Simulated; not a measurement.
# F12Ti2K4Tl, a composed functional: a self-consistent calculation at fixed positions

Program: an electronic-structure code (development build), plane waves with its own PAW datasets. The cell is a crystal's, with a point defect. It was generated, and needn't be a real material.

## Input

Lengths are in Å, energies in eV and positions fractional. Keys for the starting density, mixing and convergence are left out.

```yaml
crystal:
  lattice:
    - [5.930081, -0.066544, -0.043412]
    - [-3.022669, 5.144719, 0.029801]
    - [-0.070735, 0.015232, 9.473996]
  atoms:
    - { symbol: F, position: [0.163706, 0.853644, 0.127813] }
    - { symbol: F, position: [0.148701, 0.836479, 0.625624] }
    - { symbol: F, position: [0.157003, 0.312901, 0.113118] }
    - { symbol: F, position: [0.161163, 0.31379, 0.626845] }
    - { symbol: F, position: [0.69144, 0.839741, 0.122845] }
    - { symbol: F, position: [0.695385, 0.86213, 0.618932] }
    - { symbol: F, position: [0.851799, 0.159732, 0.380184] }
    - { symbol: F, position: [0.851847, 0.155914, 0.878757] }
    - { symbol: F, position: [0.323309, 0.151276, 0.372199] }
    - { symbol: F, position: [0.321976, 0.159199, 0.87468] }
    - { symbol: F, position: [0.842015, 0.678601, 0.385295] }
    - { symbol: F, position: [0.846444, 0.687912, 0.871859] }
    - { symbol: Ti, position: [0.00093, 0.998261, 0.996886], spin: 1.0 }
    - { symbol: Ti, position: [0.986818, 0.004594, 0.495976], spin: -1.0 }
    - { symbol: K, position: [0.337922, 0.670509, 0.356448] }
    - { symbol: K, position: [0.327624, 0.660519, 0.846831] }
    - { symbol: K, position: [0.6643, 0.340913, 0.15187] }
    - { symbol: K, position: [0.662687, 0.335078, 0.651983] }
    - { symbol: Tl, position: [0.966965, 0.924914, 0.238043] }
kpoints:
  mp_grid: { grid: [4, 4, 2], shift: [0.5, 0.5, 0.5] }
magnetization:
  spin_polarized: true
scf:
  occupations: { method: fermi_dirac }
hamiltonian:
  pseudopotentials: { kind: paw }
  xc: { exchange: { pbe: 0.41, rpw86: 0.59 }, correlation: pbe }
total_charge: 1
basis:
  ecutwfc: 420
```

## Result

- Free energy: -32475.6838 eV per cell, -1709.2465 eV per atom (its zero depends on the PAW datasets)
- Energy extrapolated to zero smearing: -32475.6363 eV per cell
- Valence electrons: 156
- k-points at the start of the run: 16
- Spin: collinear
- Total spin moment of the cell: about 0.0 μB

Electrons near each atom are the smooth valence density's integral over a sphere (radii in Å: F 0.96, Ti 1.40, K 1.40, Tl 1.40). The spheres may overlap, only waves up to 11 Å⁻¹ are summed, and the values aren't ionic charges. The spin moments are the program's own, from other spheres that don't overlap.

| Atom | Electrons | Spin moment, μB |
|---|---|---|
| F 1 | 6.91 | 0.04 |
| F 2 | 6.64 | 0.01 |
| F 3 | 6.73 | 0.01 |
| F 4 | 6.65 | 0.00 |
| F 5 | 6.91 | 0.04 |
| F 6 | 6.67 | 0.00 |
| F 7 | 6.76 | -0.03 |
| F 8 | 6.67 | 0.00 |
| F 9 | 6.72 | -0.03 |
| F 10 | 6.65 | 0.00 |
| F 11 | 6.85 | -0.05 |
| F 12 | 6.65 | -0.01 |
| Ti 13 | 11.82 | 0.44 |
| Ti 14 | 11.75 | -0.36 |
| K 15 | 7.80 | 0.00 |
| K 16 | 7.79 | 0.00 |
| K 17 | 7.81 | 0.00 |
| K 18 | 7.80 | 0.00 |
| Tl 19 | 12.98 | 0.01 |

Long-wave Fourier components of the smooth valence density, as its integral over the cell times exp(-iG·r), in electrons:

| h k l | d, Å | Re | Im |
|---|---|---|---|
| 0 0 1 | 9.473 | 0.32 | -10.6 |
| 1 -1 0 | 5.179 | 33.9 | -2.62 |
| 0 1 0 | 5.111 | 32.6 | 3.76 |
| 1 0 0 | 5.079 | 33.6 | 2.44 |
| 0 0 2 | 4.737 | 2.73 | -0.40 |
| 1 -1 -1 | 4.572 | 5.12 | 7.90 |
| 1 -1 1 | 4.517 | -1.22 | -10.2 |
| 0 1 1 | 4.503 | 4.78 | -9.28 |
| 1 0 -1 | 4.497 | -1.29 | 6.56 |
| 0 1 -1 | 4.492 | -3.97 | 8.46 |
| 1 0 1 | 4.456 | 3.05 | -9.50 |
| 1 -1 -2 | 3.521 | 14.0 | 6.63 |
| 1 0 -2 | 3.483 | 10.9 | 0.77 |
| 0 1 2 | 3.479 | 11.6 | -4.45 |

This state isn't known to be the ground state.
